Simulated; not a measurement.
# Cs4P6, a composed functional: a self-consistent calculation at fixed positions

Program: an electronic-structure code (development build), plane waves with its own PAW datasets. The cell is a known structure type with other elements put in, then strained and with its atoms displaced. It was generated, and needn't be a real material.

## Input

Lengths are in Å, energies in eV and positions fractional. Keys for the starting density, mixing and convergence are left out.

```yaml
crystal:
  lattice:
    - [-4.982604, -0.001126, 4.623559]
    - [4.958981, -0.004567, 4.598281]
    - [-0.014422, 7.454684, 4.606297]
  atoms:
    - { symbol: Cs, position: [0.724326, 0.292028, 0.994852] }
    - { symbol: Cs, position: [0.286237, 0.730228, 0.996654] }
    - { symbol: Cs, position: [0.746155, 0.235415, 0.499609] }
    - { symbol: Cs, position: [0.235122, 0.754369, 0.508939] }
    - { symbol: P, position: [0.130417, 0.134459, 0.150957] }
    - { symbol: P, position: [0.285965, 0.260681, 0.864299] }
    - { symbol: P, position: [0.84993, 0.844821, 0.867954] }
    - { symbol: P, position: [0.699093, 0.714593, 0.147267] }
    - { symbol: P, position: [0.845379, 0.858583, 0.308407] }
    - { symbol: P, position: [0.148064, 0.140757, 0.699337] }
kpoints:
  mp_grid: { grid: [3, 3, 3], shift: [0.0, 0.5, 0.0] }
magnetization:
  spin_polarized: false
scf:
  occupations: { method: methfessel_paxton, width: 0.0132 }
  lower_state_search: "off"
hamiltonian:
  pseudopotentials: { kind: paw }
  xc: { exchange: pbe, correlation: vwn5 }
basis:
  ecutwfc: 420
```

## Result

- Free energy: -27571.2511 eV per cell, -2757.1251 eV per atom (its zero depends on the PAW datasets)
- Energy extrapolated to zero smearing: -27571.2511 eV per cell
- Valence electrons: 66
- k-points at the start of the run: 14
- Spin: not polarised

Electrons near each atom are the smooth valence density's integral over a sphere (radii in Å: Cs 1.40, P 1.39). The spheres may overlap, only waves up to 11 Å⁻¹ are summed, and the values aren't ionic charges.

| Atom | Electrons |
|---|---|
| Cs 1 | 6.73 |
| Cs 2 | 6.74 |
| Cs 3 | 6.71 |
| Cs 4 | 6.71 |
| P 5 | 4.73 |
| P 6 | 4.64 |
| P 7 | 4.71 |
| P 8 | 4.64 |
| P 9 | 4.51 |
| P 10 | 4.47 |

Long-wave Fourier components of the smooth valence density, as its integral over the cell times exp(-iG·r), in electrons:

| h k l | d, Å | Re | Im |
|---|---|---|---|
| 0 0 1 | 7.457 | 8.05 | 0.34 |
| 1 0 0 | 6.172 | 5.46 | 0.42 |
| 1 0 1 | 6.170 | 4.90 | 0.04 |
| 0 1 0 | 6.148 | 7.04 | 0.46 |
| 0 1 1 | 6.142 | 4.07 | 0.23 |
| 1 -1 0 | 4.971 | -1.25 | -0.80 |
| 1 1 1 | 4.611 | -5.36 | -2.46 |
| 1 -1 1 | 4.138 | 7.12 | -1.08 |
| 1 -1 -1 | 4.135 | 4.82 | 0.54 |
| 1 0 -1 | 4.010 | -7.54 | 0.05 |
| 1 0 2 | 4.008 | -7.16 | 0.26 |
| 0 1 -1 | 4.004 | -6.86 | 0.17 |
| 0 1 2 | 3.999 | -5.76 | 0.59 |
| 1 1 0 | 3.924 | 10.2 | -0.94 |

This state isn't known to be the ground state.
